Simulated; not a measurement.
# Ti4Ca2O8, a composed functional: a self-consistent calculation at fixed positions

Program: an electronic-structure code (development build), plane waves with its own PAW datasets. The cell matches entry 1008077 of the Crystallography Open Database, at 1.005 times its volume per atom.

## Input

Lengths are in Å, energies in eV and positions fractional. Keys for the starting density, mixing and convergence are left out.

```yaml
crystal:
  lattice:
    - [-4.87101359, 0.0, 1.57042239]
    - [0.0, -9.99141187, 0.0]
    - [4.87101359, 0.0, 1.57042239]
  atoms:
    - { symbol: Ti, position: [0.874, 0.935, 0.126] }
    - { symbol: Ti, position: [0.126, 0.065, 0.874] }
    - { symbol: Ti, position: [0.874, 0.565, 0.126] }
    - { symbol: Ti, position: [0.126, 0.435, 0.874] }
    - { symbol: Ca, position: [0.616, 0.75, 0.384] }
    - { symbol: Ca, position: [0.384, 0.25, 0.616] }
    - { symbol: O, position: [0.5, 0.0, 0.5] }
    - { symbol: O, position: [0.5, 0.5, 0.5] }
    - { symbol: O, position: [0.94, 0.75, 0.06] }
    - { symbol: O, position: [0.06, 0.25, 0.94] }
    - { symbol: O, position: [0.764, 0.1, 0.236] }
    - { symbol: O, position: [0.236, 0.9, 0.764] }
    - { symbol: O, position: [0.764, 0.4, 0.236] }
    - { symbol: O, position: [0.236, 0.6, 0.764] }
kpoints:
  mp_grid: { grid: [6, 2, 6], shift: [0.0, 0.5, 0.0] }
magnetization:
  spin_polarized: false
scf:
  occupations: { method: cold, width: 0.114 }
  lower_state_search: "off"
hamiltonian:
  pseudopotentials: { kind: paw }
  xc:
    exchange: { pbe: { weight: 1.0, kappa: 0.931, mu: 0.2092 } }
    correlation: pbe
basis:
  ecutwfc: 420
```

## Result

- Free energy: -18178.7988 eV per cell, -1298.4856 eV per atom (its zero depends on the PAW datasets)
- Energy extrapolated to zero smearing: -18178.7945 eV per cell
- Valence electrons: 116
- k-points at the start of the run: 13
- Spin: not polarised

Electrons near each atom are the smooth valence density's integral over a sphere (radii in Å: Ti 1.40, Ca 1.40, O 0.95). The spheres may overlap, only waves up to 11 Å⁻¹ are summed, and the values aren't ionic charges.

| Atom | Electrons |
|---|---|
| Ti 1 | 11.63 |
| Ti 2 | 11.63 |
| Ti 3 | 11.63 |
| Ti 4 | 11.63 |
| Ca 5 | 8.64 |
| Ca 6 | 8.64 |
| O 7 | 5.73 |
| O 8 | 5.73 |
| O 9 | 5.75 |
| O 10 | 5.75 |
| O 11 | 5.76 |
| O 12 | 5.76 |
| O 13 | 5.76 |
| O 14 | 5.76 |

Long-wave Fourier components of the smooth valence density, as its integral over the cell times exp(-iG·r), in electrons:

| h k l | d, Å | Re | Im |
|---|---|---|---|
| 0 2 0 | 4.996 | 17.6 | 0.00 |
| 1 0 -1 | 4.871 | -1.39 | 0.00 |
| 1 1 -1 | 4.378 | -5.16 | 0.00 |
| 1 -1 -1 | 4.378 | 5.16 | 0.00 |
| 1 2 -1 | 3.488 | -4.99 | 0.00 |
| 1 -2 -1 | 3.488 | -4.99 | 0.00 |
| 0 0 1 | 2.989 | 13.1 | 0.00 |
| 1 0 0 | 2.989 | 13.1 | 0.00 |
| 0 1 1 | 2.864 | 8.02 | 0.00 |
| 0 1 -1 | 2.864 | -8.02 | 0.00 |
| 1 1 0 | 2.864 | -8.02 | 0.00 |
| 1 -1 0 | 2.864 | 8.02 | 0.00 |
| 1 3 -1 | 2.749 | -27.1 | 0.00 |
| 1 -3 -1 | 2.749 | 27.1 | 0.00 |

This state isn't known to be the ground state.
